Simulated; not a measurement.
# Rb2N2O6, a composed functional: a self-consistent calculation at fixed positions

Program: an electronic-structure code (development build), plane waves with its own PAW datasets. The cell is a known structure type with other elements put in, at an estimated volume. It was generated, and needn't be a real material.

## Input

Lengths are in Å, energies in eV and positions fractional. Keys for the starting density, mixing and convergence are left out.

```yaml
crystal:
  lattice:
    - [5.71927, 0.0, 0.0]
    - [0.0, 5.039268, 0.0]
    - [0.0, 0.0, 4.877596]
  atoms:
    - { symbol: Rb, position: [0.0, 0.5, 0.59] }
    - { symbol: Rb, position: [0.5, 0.0, 0.41] }
    - { symbol: "N", position: [0.0, 0.0, 0.0] }
    - { symbol: "N", position: [0.5, 0.5, 0.0] }
    - { symbol: O, position: [0.18, 0.0, 0.88] }
    - { symbol: O, position: [0.82, 0.0, 0.88] }
    - { symbol: O, position: [0.68, 0.5, 0.12] }
    - { symbol: O, position: [0.32, 0.5, 0.12] }
    - { symbol: O, position: [0.0, 0.0, 0.24] }
    - { symbol: O, position: [0.5, 0.5, 0.76] }
kpoints:
  mp_grid: { grid: [3, 4, 4], shift: [0.5, 0.5, 0.5] }
magnetization:
  spin_polarized: false
scf:
  occupations: { method: fermi_dirac }
  lower_state_search: "off"
hamiltonian:
  pseudopotentials: { kind: paw }
  xc: { exchange: { pbe: 0.22, rpw86: 0.78 }, correlation: lyp }
basis:
  ecutwfc: 420
```

## Result

- Free energy: -10794.7384 eV per cell, -1079.4738 eV per atom (its zero depends on the PAW datasets)
- Energy extrapolated to zero smearing: -10794.7384 eV per cell
- Valence electrons: 64
- k-points at the start of the run: 8
- Spin: not polarised

Electrons near each atom are the smooth valence density's integral over a sphere (radii in Å: Rb 1.40, N 1.02, O 0.95). The spheres may overlap, only waves up to 11 Å⁻¹ are summed, and the values aren't ionic charges.

| Atom | Electrons |
|---|---|
| Rb 1 | 7.46 |
| Rb 2 | 7.46 |
| N 3 | 7.63 |
| N 4 | 7.63 |
| O 5 | 6.17 |
| O 6 | 6.17 |
| O 7 | 6.17 |
| O 8 | 6.17 |
| O 9 | 6.21 |
| O 10 | 6.21 |

Long-wave Fourier components of the smooth valence density, as the integral over the cell of the density times exp(-iG·r), in electrons:

| h k l | d, Å | Re | Im |
|---|---|---|---|
| 0 0 1 | 4.878 | 13.3 | 0.00 |
| 1 1 0 | 3.781 | 14.7 | 0.00 |
| 1 -1 0 | 3.781 | 14.7 | 0.00 |
| 1 0 1 | 3.711 | 0.00 | 1.49 |
| 1 0 -1 | 3.711 | 0.00 | -1.49 |
| 0 1 1 | 3.505 | 0.00 | -1.73 |
| 0 1 -1 | 3.505 | 0.00 | 1.73 |
| 1 1 1 | 2.988 | 18.7 | 0.00 |
| 1 1 -1 | 2.988 | 18.7 | 0.00 |
| 1 -1 1 | 2.988 | 18.7 | 0.00 |
| 1 -1 -1 | 2.988 | 18.7 | 0.00 |
| 2 0 0 | 2.860 | 10.6 | 0.00 |
| 0 2 0 | 2.520 | 35.0 | 0.00 |
| 2 0 1 | 2.467 | -7.25 | 0.00 |

This state isn't known to be the ground state.
